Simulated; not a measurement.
# La4F4Te4, BLYP: a self-consistent calculation at fixed positions

Program: an electronic-structure code (development build), plane waves with its own PAW datasets. The cell is a known structure type with other elements put in, at an estimated volume, with no exact symmetry. It was generated, and needn't be a real material.

## Input

Lengths are in Å, energies in eV and positions fractional. Keys for the starting density, mixing and convergence are left out.

```yaml
crystal:
  lattice:
    - [7.44193914, 0.04773589, -0.04248413]
    - [0.02541792, 3.92794052, 0.0468038]
    - [-0.05583904, 0.1155307, 9.7656324]
  atoms:
    - { symbol: La, position: [0.224055, 0.248712, 0.342228] }
    - { symbol: La, position: [0.274501, 0.758137, 0.848364] }
    - { symbol: La, position: [0.723837, 0.245394, 0.156057] }
    - { symbol: La, position: [0.781806, 0.758668, 0.65247] }
    - { symbol: F, position: [0.088526, 0.242978, 0.037542] }
    - { symbol: F, position: [0.408359, 0.752743, 0.535969] }
    - { symbol: F, position: [0.585789, 0.24778, 0.461064] }
    - { symbol: F, position: [0.910829, 0.750163, 0.965082] }
    - { symbol: Te, position: [0.090538, 0.254917, 0.651612] }
    - { symbol: Te, position: [0.401189, 0.747488, 0.151448] }
    - { symbol: Te, position: [0.598349, 0.235921, 0.854244] }
    - { symbol: Te, position: [0.915458, 0.778883, 0.348119] }
kpoints:
  mp_grid: { grid: [3, 5, 2], shift: [0.0, 0.5, 0.0] }
magnetization:
  spin_polarized: false
scf:
  occupations: { method: fermi_dirac, width: 0.0307 }
  lower_state_search: "off"
hamiltonian:
  pseudopotentials: { kind: paw }
  xc: blyp
basis:
  ecutwfc: 420
```

## Result

- Free energy: -56321.9507 eV per cell, -4693.4959 eV per atom (its zero depends on the PAW datasets)
- Energy extrapolated to zero smearing: -56321.9507 eV per cell
- Valence electrons: 136
- k-points at the start of the run: 16
- Spin: not polarised

Electrons near each atom are the smooth valence density's integral over a sphere (radii in Å: La 1.40, F 0.96, Te 1.40). The spheres may overlap, only waves up to 11 Å⁻¹ are summed, and the values aren't ionic charges.

| Atom | Electrons |
|---|---|
| La 1 | 8.22 |
| La 2 | 8.19 |
| La 3 | 8.20 |
| La 4 | 8.19 |
| F 5 | 6.63 |
| F 6 | 6.62 |
| F 7 | 6.62 |
| F 8 | 6.62 |
| Te 9 | 14.43 |
| Te 10 | 14.43 |
| Te 11 | 14.39 |
| Te 12 | 14.44 |

Long-wave Fourier components of the smooth valence density, as its integral over the cell times exp(-iG·r), in electrons:

| h k l | d, Å | Re | Im |
|---|---|---|---|
| 0 0 1 | 9.763 | 0.63 | -0.91 |
| 1 0 0 | 7.441 | 1.47 | -0.77 |
| 1 0 -1 | 5.952 | -6.69 | 0.04 |
| 1 0 1 | 5.885 | -8.81 | 0.69 |
| 0 0 2 | 4.881 | -2.87 | 0.26 |
| 1 0 -2 | 4.104 | 7.59 | 1.11 |
| 1 0 2 | 4.060 | -9.83 | -0.10 |
| 0 1 0 | 3.927 | 3.87 | -0.15 |
| 2 0 0 | 3.720 | 7.97 | 0.14 |
| 0 1 1 | 3.674 | 12.2 | -0.96 |
| 0 1 -1 | 3.614 | -12.9 | 0.55 |
| 1 1 0 | 3.492 | 2.20 | 2.16 |
| 2 0 -1 | 3.490 | -22.9 | 0.05 |
| 2 0 1 | 3.463 | 19.5 | -1.03 |

This state isn't known to be the ground state.
